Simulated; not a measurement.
# S6Ba2Ag2Er2, PBEsol: a self-consistent calculation at fixed positions

Program: an electronic-structure code (development build), plane waves with its own PAW datasets. The cell is strained, with displaced atoms. It was generated, and needn't be a real material.

## Input

Lengths are in Å, energies in eV and positions fractional. Keys for the starting density, mixing and convergence are left out.

```yaml
crystal:
  lattice:
    - [-0.030775, 4.024753, 0.01596]
    - [8.827182, -2.078848, 0.033806]
    - [1.939297, -0.047864, -8.241921]
  atoms:
    - { symbol: S, position: [0.522317, 0.996647, 0.48745] }
    - { symbol: S, position: [0.67883, 0.355459, 0.689167] }
    - { symbol: S, position: [0.260298, 0.64151, 0.317576] }
    - { symbol: S, position: [0.989444, 0.993104, 0.014102] }
    - { symbol: S, position: [0.32791, 0.649204, 0.878798] }
    - { symbol: S, position: [0.659122, 0.344388, 0.133943] }
    - { symbol: Ba, position: [0.138614, 0.266793, 0.435737] }
    - { symbol: Ba, position: [0.785454, 0.722246, 0.554681] }
    - { symbol: Ag, position: [0.502549, 0.03469, 0.790587] }
    - { symbol: Ag, position: [0.502305, 0.972542, 0.210419] }
    - { symbol: Er, position: [0.171653, 0.323964, 0.900139] }
    - { symbol: Er, position: [0.832173, 0.682954, 0.095489] }
kpoints:
  mp_grid: { grid: [5, 2, 2], shift: [0.0, 0.0, 0.5] }
magnetization:
  spin_polarized: false
scf:
  occupations: { method: fermi_dirac, width: 0.0117 }
  lower_state_search: "off"
hamiltonian:
  pseudopotentials: { kind: paw }
  xc: pbesol
basis:
  ecutwfc: 420
```

## Result

- Free energy: -56040.9891 eV per cell, -4670.0824 eV per atom (its zero depends on the PAW datasets)
- Energy extrapolated to zero smearing: -56040.9645 eV per cell
- Valence electrons: 138
- k-points at the start of the run: 10
- Spin: not polarised

Electrons near each atom are the smooth valence density's integral over a sphere (radii in Å: S 1.32, Ba 1.40, Ag 1.40, Er 1.40). The spheres may overlap, only waves up to 11 Å⁻¹ are summed, and the values aren't ionic charges.

| Atom | Electrons |
|---|---|
| S 1 | 5.39 |
| S 2 | 5.37 |
| S 3 | 5.37 |
| S 4 | 5.32 |
| S 5 | 5.27 |
| S 6 | 5.25 |
| Ba 7 | 7.38 |
| Ba 8 | 7.41 |
| Ag 9 | 17.90 |
| Ag 10 | 18.05 |
| Er 11 | 19.97 |
| Er 12 | 20.00 |

Long-wave Fourier components of the smooth valence density, as the integral over the cell of the density times exp(-iG·r), in electrons:

| h k l | d, Å | Re | Im |
|---|---|---|---|
| 0 1 0 | 8.587 | 13.0 | -0.33 |
| 0 0 1 | 8.251 | 30.0 | -1.18 |
| 0 1 1 | 6.754 | 17.8 | -1.34 |
| 0 1 -1 | 5.377 | -27.0 | 2.00 |
| 0 2 0 | 4.293 | -0.92 | -0.69 |
| 0 2 1 | 4.215 | -7.18 | 0.73 |
| 0 0 2 | 4.125 | -4.89 | 1.18 |
| 0 1 2 | 4.094 | 7.64 | 2.00 |
| 1 -1 0 | 3.929 | -8.82 | 1.48 |
| 1 0 0 | 3.907 | -14.7 | 1.59 |
| 1 -1 -1 | 3.632 | 15.3 | -2.84 |
| 1 0 1 | 3.592 | 18.6 | -2.89 |
| 0 2 -1 | 3.501 | 1.34 | 1.04 |
| 1 0 -1 | 3.474 | -4.54 | 0.71 |

This state isn't known to be the ground state. Spin polarisation was switched off, and a magnetic state may lie much lower.
